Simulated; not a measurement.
# Ga2Pt2Mn2, r2SCAN +U: a self-consistent calculation at fixed positions

Program: an electronic-structure code (development build), plane waves with its own PAW datasets. The cell matches entry 1523336 of the Crystallography Open Database, at 1.003 times its volume per atom.

## Input

Lengths are in Å, energies in eV and positions fractional. Keys for the starting density, mixing and convergence are left out.

```yaml
crystal:
  lattice:
    - [4.331868, 0.0, 0.0]
    - [-2.165934, 3.75151, 0.0]
    - [0.0, 0.0, 5.580983]
  atoms:
    - { symbol: Ga, position: [0.3333, 0.6667, 0.75] }
    - { symbol: Ga, position: [0.6666, 0.3333, 0.25] }
    - { symbol: Pt, position: [0.3333, 0.6667, 0.25] }
    - { symbol: Pt, position: [0.6666, 0.3333, 0.75] }
    - { symbol: Mn, position: [0.0, 0.0, 0.0] }
    - { symbol: Mn, position: [0.0, 0.0, 0.5] }
kpoints:
  mp_grid: { grid: [5, 5, 3], shift: [0.0, 0.0, 0.0] }
magnetization:
  spin_polarized: false
scf:
  occupations: { method: fermi_dirac, width: 0.0152 }
  lower_state_search: "off"
hamiltonian:
  pseudopotentials: { kind: paw }
  xc: r2scan
  hubbard:
    projectors: all-electron-ortho-atomic
    sites: [{ species: Mn, l: d, u_eff: 6.81 }]
basis:
  ecutwfc: 500
```

## Result

- Free energy: -40452.7458 eV per cell, -6742.1243 eV per atom (its zero depends on the PAW datasets)
- Energy extrapolated to zero smearing: -40452.7428 eV per cell
- Valence electrons: 92
- k-points at the start of the run: 18
- Spin: not polarised

Electrons near each atom are the smooth valence density's integral over a sphere (radii in Å: Ga 1.40, Pt 1.40, Mn 1.40). The spheres may overlap, only waves up to 11 Å⁻¹ are summed, and the values aren't ionic charges.

| Atom | Electrons |
|---|---|
| Ga 1 | 12.28 |
| Ga 2 | 12.28 |
| Pt 3 | 17.19 |
| Pt 4 | 17.19 |
| Mn 5 | 14.28 |
| Mn 6 | 14.28 |

Eigenvalues of the Hubbard occupation matrices (for one spin):

- Mn 5 3d: 0.05 0.05 0.93 0.93 0.95
- Mn 6 3d: 0.05 0.05 0.93 0.93 0.95

Long-wave Fourier components of the smooth valence density, as its integral over the cell times exp(-iG·r), in electrons:

| h k l | d, Å | Re | Im |
|---|---|---|---|
| 0 1 0 | 3.752 | 0.44 | 0.00 |
| 1 0 0 | 3.752 | 0.43 | -0.01 |
| 1 -1 0 | 3.752 | 0.43 | -0.01 |
| 0 1 1 | 3.114 | 3.50 | 0.00 |
| 0 1 -1 | 3.114 | -3.50 | 0.00 |
| 1 0 1 | 3.114 | -3.50 | 0.00 |
| 1 0 -1 | 3.114 | 3.50 | 0.00 |
| 1 -1 1 | 3.114 | 3.50 | 0.00 |
| 1 -1 -1 | 3.114 | -3.50 | 0.00 |
| 0 0 2 | 2.791 | -17.6 | 0.00 |
| 0 1 2 | 2.239 | 32.1 | 0.00 |
| 0 1 -2 | 2.239 | 32.1 | 0.00 |
| 1 0 2 | 2.239 | 32.1 | 0.00 |
| 1 0 -2 | 2.239 | 32.1 | 0.00 |

A later search on this cell and these settings reached a state 147 meV per atom lower, so the state above isn't the ground state.
